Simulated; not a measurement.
# Cl8SbI3Br, a composed functional: a self-consistent calculation at fixed positions

Program: an electronic-structure code (development build), plane waves with its own PAW datasets. The cell is a crystal's, with a point defect. It was generated, and needn't be a real material.

## Input

Lengths are in Å, energies in eV and positions fractional. Keys for the starting density, mixing and convergence are left out.

```yaml
crystal:
  lattice:
    - [7.140429, -0.0282, -0.011006]
    - [1.020996, 7.095094, -0.008383]
    - [0.96705, 0.069504, 7.785229]
  atoms:
    - { symbol: Cl, position: [0.503849, 0.24568, 0.91814] }
    - { symbol: Cl, position: [0.498095, 0.762783, 0.0893] }
    - { symbol: Cl, position: [0.837285, 0.227186, 0.485696] }
    - { symbol: Cl, position: [0.167462, 0.77156, 0.503441] }
    - { symbol: Cl, position: [0.718277, 0.702522, 0.430907] }
    - { symbol: Cl, position: [0.269108, 0.299208, 0.560335] }
    - { symbol: Sb, position: [0.001385, 0.489681, 0.504182] }
    - { symbol: I, position: [0.999684, 0.999275, 0.009466] }
    - { symbol: I, position: [0.655639, 0.222573, 0.174383] }
    - { symbol: I, position: [0.338182, 0.771772, 0.830844] }
    - { symbol: Cl, position: [0.101378, 0.46663, 0.196202] }
    - { symbol: Cl, position: [0.887553, 0.530751, 0.80371] }
    - { symbol: Br, position: [0.579526, 0.032366, 0.66239] }
kpoints:
  mp_grid: { grid: [3, 3, 3], shift: [0.5, 0.5, 0.5] }
magnetization:
  spin_polarized: false
scf:
  occupations: { method: methfessel_paxton, width: 0.0276 }
  lower_state_search: "off"
hamiltonian:
  pseudopotentials: { kind: paw }
  xc: { exchange: r2scan, correlation: pbe }
basis:
  ecutwfc: 500
```

## Result

- Free energy: -40546.3928 eV per cell, -3118.9533 eV per atom (its zero depends on the PAW datasets)
- Energy extrapolated to zero smearing: -40546.3924 eV per cell
- Valence electrons: 129
- k-points at the start of the run: 14
- Spin: not polarised

Electrons near each atom are the smooth valence density's integral over a sphere (radii in Å: Cl 1.28, Sb 1.40, I 1.40, Br 1.40). The spheres may overlap, only waves up to 11 Å⁻¹ are summed, and the values aren't ionic charges.

| Atom | Electrons |
|---|---|
| Cl 1 | 6.20 |
| Cl 2 | 6.13 |
| Cl 3 | 6.27 |
| Cl 4 | 6.20 |
| Cl 5 | 6.21 |
| Cl 6 | 6.31 |
| Sb 7 | 13.13 |
| I 8 | 14.95 |
| I 9 | 14.94 |
| I 10 | 14.86 |
| Cl 11 | 6.23 |
| Cl 12 | 6.23 |
| Br 13 | 6.03 |

Long-wave Fourier components of the smooth valence density, as its integral over the cell times exp(-iG·r), in electrons:

| h k l | d, Å | Re | Im |
|---|---|---|---|
| 0 0 1 | 7.787 | 4.21 | 3.30 |
| 0 1 0 | 7.099 | -0.97 | -1.94 |
| 1 0 0 | 7.021 | 8.51 | 2.72 |
| 1 0 1 | 5.555 | 3.11 | -5.16 |
| 1 1 0 | 5.372 | 8.46 | 2.71 |
| 0 1 1 | 5.268 | 7.64 | 4.25 |
| 0 1 -1 | 5.224 | 39.4 | -0.97 |
| 1 0 -1 | 4.930 | -28.9 | 2.57 |
| 1 -1 0 | 4.683 | -31.8 | 2.60 |
| 1 1 1 | 4.639 | 41.1 | -4.02 |
| 1 1 -1 | 4.233 | 20.3 | 2.94 |
| 1 -1 1 | 4.151 | 12.3 | -6.10 |
| 0 0 2 | 3.893 | 19.7 | -4.50 |
| 1 -1 -1 | 3.888 | 8.87 | 1.81 |

This state isn't known to be the ground state.
